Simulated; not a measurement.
# AuCoO2, HSE06: a self-consistent calculation at fixed positions

Program: an electronic-structure code (development build), plane waves with its own PAW datasets. The cell is a known structure type with other elements put in, at an estimated volume. It was generated, and needn't be a real material.

## Input

Lengths are in Å, energies in eV and positions fractional. Keys for the starting density, mixing and convergence are left out.

```yaml
crystal:
  lattice:
    - [1.466164, 2.539467, 0.0]
    - [-1.466164, 2.539467, 0.0]
    - [0.0, -1.692978, 6.142942]
  atoms:
    - { symbol: Au, position: [0.0, 0.0, 0.0], spin: 0.0 }
    - { symbol: Co, position: [0.5, 0.5, 0.5], spin: 3.0 }
    - { symbol: O, position: [0.11215, 0.11215, 0.33645], spin: 0.0 }
    - { symbol: O, position: [0.88785, 0.88785, 0.66355], spin: 0.0 }
kpoints:
  mp_grid: { grid: [4, 4, 2], shift: [0, 0, 0] }
magnetization:
  spin_polarized: true
scf:
  occupations: { method: fermi_dirac }
hamiltonian:
  pseudopotentials: { kind: paw }
  xc: hse06
basis:
  ecutwfc: 420
```

## Result

The hybrid ran on the mesh above. Its free energy and density were then corrected to a 7×7×3 mesh, by adding the change that a PBE run showed between the two meshes.

- Free energy: -19409.0272 eV per cell, -4852.2568 eV per atom (its zero depends on the PAW datasets)
- Valence electrons: 48
- k-points at the start of the run: 14
- Spin: collinear, with every site's spin moment under 0.01 μB

Electrons near each atom are the smooth valence density's integral over a sphere (radii in Å: Au 1.40, Co 1.39, O 0.95). The spheres may overlap, only waves up to 11 Å⁻¹ are summed, and the values aren't ionic charges.

| Atom | Electrons |
|---|---|
| Au 1 | 17.92 |
| Co 2 | 17.30 |
| O 3 | 5.71 |
| O 4 | 5.71 |

Long-wave Fourier components of the smooth valence density, as its integral over the cell times exp(-iG·r), in electrons:

| h k l | d, Å | Re | Im |
|---|---|---|---|
| 0 0 1 | 6.143 | -4.56 | 0.00 |
| 0 0 2 | 3.071 | 20.5 | 0.00 |
| 0 1 0 | 2.516 | 4.34 | 0.00 |
| 1 0 0 | 2.516 | 4.34 | 0.00 |
| 1 1 -1 | 2.516 | 4.34 | 0.00 |
| 1 1 0 | 2.448 | 21.7 | 0.00 |
| 0 1 -1 | 2.448 | 21.7 | 0.00 |
| 1 0 -1 | 2.448 | 21.7 | 0.00 |
| 1 1 -2 | 2.224 | 12.2 | 0.00 |
| 0 1 1 | 2.224 | 12.2 | 0.00 |
| 1 0 1 | 2.224 | 12.2 | 0.00 |
| 0 1 -2 | 2.091 | -8.14 | 0.00 |
| 1 0 -2 | 2.091 | -8.14 | 0.00 |
| 1 1 1 | 2.091 | -8.13 | 0.00 |

This state isn't known to be the ground state. A hybrid can settle in a wrong state on a partly filled d or f shell, so these values are doubtful.
